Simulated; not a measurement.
# Se2Sb4Ga2, LDA with spin-orbit coupling: a self-consistent calculation at fixed positions

Program: an electronic-structure code (development build), plane waves with its own PAW datasets. The cell is a known structure type with other elements put in, at an estimated volume. It was generated, and needn't be a real material.

## Input

Lengths are in Å, energies in eV and positions fractional. Keys for the starting density, mixing and convergence are left out.

```yaml
crystal:
  lattice:
    - [0.0, 6.135674, 0.0]
    - [6.135674, 0.0, 0.0]
    - [3.067837, 3.067837, -6.095752]
  atoms:
    - { symbol: Se, position: [0.0, 0.0, 0.0] }
    - { symbol: Se, position: [0.75, 0.25, 0.5] }
    - { symbol: Sb, position: [0.375, 0.375, 0.75] }
    - { symbol: Sb, position: [0.625, 0.125, 0.25] }
    - { symbol: Sb, position: [0.875, 0.875, 0.75] }
    - { symbol: Sb, position: [0.125, 0.625, 0.25] }
    - { symbol: Ga, position: [0.5, 0.5, 0.0] }
    - { symbol: Ga, position: [0.25, 0.75, 0.5] }
kpoints:
  mp_grid: { grid: [4, 4, 3], shift: [0.0, 0.0, 0.5] }
magnetization:
  noncollinear: true
  spin_orbit: true
scf:
  occupations: { method: fermi_dirac }
hamiltonian:
  pseudopotentials: { kind: paw_fr }
  xc: lda
basis:
  ecutwfc: 420
```

## Result

- Free energy: -43530.9656 eV per cell, -5441.3707 eV per atom (its zero depends on the PAW datasets)
- Energy extrapolated to zero smearing: -43530.8786 eV per cell
- Valence electrons: 118
- k-points at the start of the run: 17
- Spin: spinor wavefunctions, with every site's spin moment under 0.01 μB

Electrons near each atom are the smooth valence density's integral over a sphere (radii in Å: Se 1.40, Sb 1.40, Ga 1.40). The spheres may overlap, only waves up to 11 Å⁻¹ are summed, and the values aren't ionic charges.

| Atom | Electrons |
|---|---|
| Se 1 | 15.06 |
| Se 2 | 15.06 |
| Sb 3 | 13.21 |
| Sb 4 | 13.21 |
| Sb 5 | 13.21 |
| Sb 6 | 13.21 |
| Ga 7 | 12.09 |
| Ga 8 | 12.09 |

Long-wave Fourier components of the smooth valence density, as its integral over the cell times exp(-iG·r), in electrons:

| h k l | d, Å | Re | Im |
|---|---|---|---|
| 0 1 0 | 5.481 | 2.54 | -2.54 |
| 0 1 1 | 5.481 | 2.54 | 2.54 |
| 1 0 0 | 5.481 | 2.54 | 2.54 |
| 1 0 1 | 5.481 | 2.54 | -2.54 |
| 1 1 0 | 3.535 | 43.5 | 40.1 |
| 1 1 2 | 3.535 | 43.5 | -40.0 |
| 1 -1 1 | 3.535 | 43.5 | 40.1 |
| 1 -1 -1 | 3.535 | 43.5 | -40.1 |
| 0 1 2 | 3.388 | 1.96 | -1.96 |
| 0 1 -1 | 3.388 | 1.96 | 1.96 |
| 1 0 2 | 3.388 | 1.96 | 1.96 |
| 1 0 -1 | 3.388 | 1.96 | -1.96 |
| 0 2 1 | 3.068 | 4.26 | 0.00 |
| 2 0 1 | 3.068 | 4.26 | 0.00 |

This state isn't known to be the ground state.
